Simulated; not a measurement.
# P2Ir2Ba, r2SCAN: a self-consistent calculation at fixed positions

Program: an electronic-structure code (development build), plane waves with its own PAW datasets. The cell is strained, with displaced atoms. It was generated, and needn't be a real material.

## Input

Lengths are in Å, energies in eV and positions fractional. Keys for the starting density, mixing and convergence are left out.

```yaml
crystal:
  lattice:
    - [-0.022773, 3.922647, 0.030673]
    - [3.792972, -0.022773, 0.005707]
    - [1.876008, 1.901075, -6.218409]
  atoms:
    - { symbol: P, position: [0.355571, 0.378836, 0.252223] }
    - { symbol: P, position: [0.665402, 0.677527, 0.683785] }
    - { symbol: Ir, position: [0.703765, 0.256788, 0.507085] }
    - { symbol: Ir, position: [0.276408, 0.722459, 0.504352] }
    - { symbol: Ba, position: [0.027795, 0.964349, 0.004201] }
kpoints:
  mp_grid: { grid: [5, 5, 3], shift: [0.5, 0.0, 0.5] }
magnetization:
  spin_polarized: false
scf:
  occupations: { method: fermi_dirac }
  lower_state_search: "off"
hamiltonian:
  pseudopotentials: { kind: paw }
  xc: r2scan
basis:
  ecutwfc: 500
```

## Result

- Free energy: -31383.3692 eV per cell, -6276.6738 eV per atom (its zero depends on the PAW datasets)
- Energy extrapolated to zero smearing: -31383.3298 eV per cell
- Valence electrons: 54
- k-points at the start of the run: 38
- Spin: not polarised

Electrons near each atom are the smooth valence density's integral over a sphere (radii in Å: P 1.39, Ir 1.40, Ba 1.40). The spheres may overlap, only waves up to 11 Å⁻¹ are summed, and the values aren't ionic charges.

| Atom | Electrons |
|---|---|
| P 1 | 4.87 |
| P 2 | 5.83 |
| Ir 3 | 16.60 |
| Ir 4 | 16.55 |
| Ba 5 | 7.46 |

Long-wave Fourier components of the smooth valence density, as the integral over the cell of the density times exp(-iG·r), in electrons:

| h k l | d, Å | Re | Im |
|---|---|---|---|
| 0 0 1 | 6.236 | -23.9 | 0.55 |
| 1 0 0 | 3.758 | -3.63 | -1.00 |
| 1 0 1 | 3.725 | 6.34 | -1.32 |
| 0 1 0 | 3.632 | -0.96 | 1.39 |
| 0 1 1 | 3.626 | 3.91 | 0.93 |
| 0 0 2 | 3.118 | 20.8 | -3.14 |
| 1 0 -1 | 2.876 | 10.4 | -0.79 |
| 1 0 2 | 2.831 | 1.39 | 0.23 |
| 0 1 -1 | 2.806 | 7.21 | -0.09 |
| 0 1 2 | 2.798 | 3.05 | 1.11 |
| 1 -1 0 | 2.743 | -11.7 | -0.68 |
| 1 1 1 | 2.711 | -12.2 | -1.70 |
| 1 -1 -1 | 2.519 | 17.1 | -0.32 |
| 1 -1 1 | 2.503 | 17.1 | -1.64 |

This state isn't known to be the ground state.
